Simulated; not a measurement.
# CoS4In2, a composed functional: a self-consistent calculation at fixed positions

Program: an electronic-structure code (development build), plane waves with its own PAW datasets. The cell is a known structure type with other elements put in, at an estimated volume. It was generated, and needn't be a real material.

## Input

Lengths are in Å, energies in eV and positions fractional. Keys for the starting density, mixing and convergence are left out.

```yaml
crystal:
  lattice:
    - [0.0, 4.55802522, 0.0]
    - [4.55802522, 0.0, 0.0]
    - [2.27901261, 2.27901261, -6.95741052]
  atoms:
    - { symbol: Co, position: [0.0, 0.0, 0.0] }
    - { symbol: S, position: [0.5, 0.0, 0.0] }
    - { symbol: S, position: [0.0, 0.5, 0.0] }
    - { symbol: In, position: [0.3529, 0.3529, 0.2942] }
    - { symbol: In, position: [0.6471, 0.6471, 0.7058] }
    - { symbol: S, position: [0.75, 0.25, 0.5] }
    - { symbol: S, position: [0.25, 0.75, 0.5] }
kpoints:
  mp_grid: { grid: [4, 4, 3], shift: [0.0, 0.0, 0.0] }
magnetization:
  spin_polarized: false
scf:
  occupations: { method: gaussian, width: 0.0782 }
  lower_state_search: "off"
hamiltonian:
  pseudopotentials: { kind: paw }
  xc: { exchange: { pbe: 0.12, rpw86: 0.88 }, correlation: lyp }
basis:
  ecutwfc: 420
```

## Result

- Free energy: -20086.0564 eV per cell, -2869.4366 eV per atom (its zero depends on the PAW datasets)
- Energy extrapolated to zero smearing: -20086.0451 eV per cell
- Valence electrons: 67
- k-points at the start of the run: 17
- Spin: not polarised

Electrons near each atom are the smooth valence density's integral over a sphere (radii in Å: Co 1.39, S 1.32, In 1.40). The spheres may overlap, only waves up to 11 Å⁻¹ are summed, and the values aren't ionic charges.

| Atom | Electrons |
|---|---|
| Co 1 | 16.66 |
| S 2 | 5.34 |
| S 3 | 5.34 |
| In 4 | 11.31 |
| In 5 | 11.31 |
| S 6 | 5.31 |
| S 7 | 5.31 |

Long-wave Fourier components of the smooth valence density, as its integral over the cell times exp(-iG·r), in electrons:

| h k l | d, Å | Re | Im |
|---|---|---|---|
| 0 0 1 | 6.957 | 9.58 | 0.00 |
| 0 1 0 | 4.332 | 2.87 | 0.00 |
| 0 1 1 | 4.332 | 2.87 | 0.00 |
| 1 0 0 | 4.332 | 2.87 | 0.00 |
| 1 0 1 | 4.332 | 2.87 | 0.00 |
| 0 0 2 | 3.479 | 12.3 | 0.00 |
| 0 1 2 | 3.251 | 28.0 | 0.00 |
| 0 1 -1 | 3.251 | 28.0 | 0.00 |
| 1 0 2 | 3.251 | 28.0 | 0.00 |
| 1 0 -1 | 3.251 | 28.0 | 0.00 |
| 1 1 1 | 3.223 | 17.0 | 0.00 |
| 1 -1 0 | 3.223 | 17.0 | 0.00 |
| 1 1 0 | 2.925 | 8.48 | 0.00 |
| 1 1 2 | 2.925 | 8.48 | 0.00 |

This state isn't known to be the ground state.
